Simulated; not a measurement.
# B3NaBa4N6Br, r2SCAN: a self-consistent calculation at fixed positions

Program: an electronic-structure code (development build), plane waves with its own PAW datasets. The cell is a crystal's, with a point defect. It was generated, and needn't be a real material.

## Input

Lengths are in Å, energies in eV and positions fractional. Keys for the starting density, mixing and convergence are left out.

```yaml
crystal:
  lattice:
    - [-4.065636, 4.213988, 4.111288]
    - [4.139148, -4.173573, 4.144386]
    - [4.145701, 4.253639, -4.070874]
  atoms:
    - { symbol: B, position: [0.005674, 0.50063, 0.510514] }
    - { symbol: B, position: [0.497747, 0.997115, 0.48552] }
    - { symbol: B, position: [0.508946, 0.509109, 0.012487] }
    - { symbol: Na, position: [0.001076, 0.989575, 0.99075] }
    - { symbol: Ba, position: [0.4934, 0.497222, 0.503475] }
    - { symbol: Ba, position: [0.497577, 0.992164, 0.991475] }
    - { symbol: Ba, position: [0.992305, 0.992344, 0.494064] }
    - { symbol: Ba, position: [0.999368, 0.493297, 0.000812] }
    - { symbol: "N", position: [0.996687, 0.336488, 0.336796] }
    - { symbol: "N", position: [0.345615, 0.015943, 0.337701] }
    - { symbol: "N", position: [0.991795, 0.659091, 0.670163] }
    - { symbol: "N", position: [0.668646, 0.025898, 0.669967] }
    - { symbol: "N", position: [0.317278, 0.322221, 0.001748] }
    - { symbol: "N", position: [0.668174, 0.676813, 0.004793] }
    - { symbol: Br, position: [0.469181, 0.255724, 0.741022] }
kpoints:
  mp_grid: { grid: [3, 3, 3], shift: [0.0, 0.0, 0.0] }
magnetization:
  spin_polarized: true
scf:
  occupations: { method: tetrahedron }
hamiltonian:
  pseudopotentials: { kind: paw }
  xc: r2scan
total_charge: -1
basis:
  ecutwfc: 500
```

## Result

- Free energy: -30920.7384 eV per cell, -2061.3826 eV per atom (its zero depends on the PAW datasets)
- Valence electrons: 96
- k-points at the start of the run: 14
- Spin: collinear, with every site's spin moment under 0.01 μB

Electrons near each atom are the smooth valence density's integral over a sphere (radii in Å: B 1.15, Na 1.40, Ba 1.40, N 1.02, Br 1.40). The spheres may overlap, only waves up to 11 Å⁻¹ are summed, and the values aren't ionic charges.

| Atom | Electrons |
|---|---|
| B 1 | 4.19 |
| B 2 | 4.26 |
| B 3 | 3.95 |
| Na 4 | 8.23 |
| Ba 5 | 7.41 |
| Ba 6 | 7.38 |
| Ba 7 | 7.41 |
| Ba 8 | 7.37 |
| N 9 | 5.01 |
| N 10 | 5.06 |
| N 11 | 5.00 |
| N 12 | 5.01 |
| N 13 | 4.88 |
| N 14 | 5.03 |
| Br 15 | 6.68 |

Long-wave Fourier components of the smooth valence density, as its integral over the cell times exp(-iG·r), in electrons:

| h k l | d, Å | Re | Im |
|---|---|---|---|
| 0 0 1 | 5.978 | 5.40 | 6.11 |
| 1 0 0 | 5.938 | 0.38 | -0.80 |
| 0 1 0 | 5.899 | 5.74 | -6.01 |
| 0 1 -1 | 5.883 | 0.35 | 1.46 |
| 1 -1 0 | 5.865 | 6.43 | -5.40 |
| 1 0 -1 | 5.796 | 5.53 | 4.59 |
| 1 -1 1 | 4.233 | 9.04 | 0.85 |
| 1 -1 -1 | 4.141 | -0.25 | 0.22 |
| 1 1 -1 | 4.127 | 7.78 | -1.83 |
| 1 0 1 | 3.473 | -5.00 | -3.17 |
| 0 1 1 | 3.439 | -1.75 | 1.48 |
| 0 1 -2 | 3.429 | -5.01 | 1.74 |
| 1 1 0 | 3.428 | -8.13 | 4.25 |
| 2 -1 0 | 3.408 | -6.90 | 2.18 |

This state isn't known to be the ground state.
